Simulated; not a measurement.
# AuGeCa3, r2SCAN: a self-consistent calculation at fixed positions

Program: an electronic-structure code (development build), plane waves with its own PAW datasets. The cell is a known structure type with other elements put in, at an estimated volume. It was generated, and needn't be a real material.

## Input

Lengths are in Å, energies in eV and positions fractional. Keys for the starting density, mixing and convergence are left out.

```yaml
crystal:
  lattice:
    - [4.959701, 0.0, 0.0]
    - [0.0, 4.959701, 0.0]
    - [0.0, 0.0, 4.959701]
  atoms:
    - { symbol: Au, position: [0.5, 0.5, 0.5] }
    - { symbol: Ge, position: [0.0, 0.0, 0.0] }
    - { symbol: Ca, position: [0.0, 0.5, 0.5] }
    - { symbol: Ca, position: [0.5, 0.0, 0.5] }
    - { symbol: Ca, position: [0.5, 0.5, 0.0] }
kpoints:
  mp_grid: { grid: [4, 4, 4], shift: [0.5, 0.5, 0.5] }
magnetization:
  spin_polarized: false
scf:
  occupations: { method: cold, width: 0.0722 }
  lower_state_search: "off"
hamiltonian:
  pseudopotentials: { kind: paw }
  xc: r2scan
basis:
  ecutwfc: 500
```

## Result

- Free energy: -22930.4869 eV per cell, -4586.0974 eV per atom (its zero depends on the PAW datasets)
- Energy extrapolated to zero smearing: -22930.4830 eV per cell
- Valence electrons: 63
- k-points at the start of the run: 4
- Spin: not polarised

Electrons near each atom are the smooth valence density's integral over a sphere (radii in Å: Au 1.40, Ge 1.40, Ca 1.40). The spheres may overlap, only waves up to 11 Å⁻¹ are summed, and the values aren't ionic charges.

| Atom | Electrons |
|---|---|
| Au 1 | 18.50 |
| Ge 2 | 12.72 |
| Ca 3 | 8.76 |
| Ca 4 | 8.76 |
| Ca 5 | 8.76 |

Long-wave Fourier components of the smooth valence density, as its integral over the cell times exp(-iG·r), in electrons:

| h k l | d, Å | Re | Im |
|---|---|---|---|
| 0 0 1 | 4.960 | -11.3 | 0.00 |
| 0 1 0 | 4.960 | -11.3 | 0.00 |
| 1 0 0 | 4.960 | -11.3 | 0.00 |
| 0 1 1 | 3.507 | 17.5 | 0.00 |
| 0 1 -1 | 3.507 | 17.5 | 0.00 |
| 1 0 1 | 3.507 | 17.5 | 0.00 |
| 1 0 -1 | 3.507 | 17.5 | 0.00 |
| 1 1 0 | 3.507 | 17.5 | 0.00 |
| 1 -1 0 | 3.507 | 17.5 | 0.00 |
| 1 1 1 | 2.864 | 14.3 | 0.00 |
| 1 1 -1 | 2.864 | 14.3 | 0.00 |
| 1 -1 1 | 2.864 | 14.3 | 0.00 |
| 1 -1 -1 | 2.864 | 14.3 | 0.00 |
| 0 0 2 | 2.480 | 32.1 | 0.00 |

This state isn't known to be the ground state.
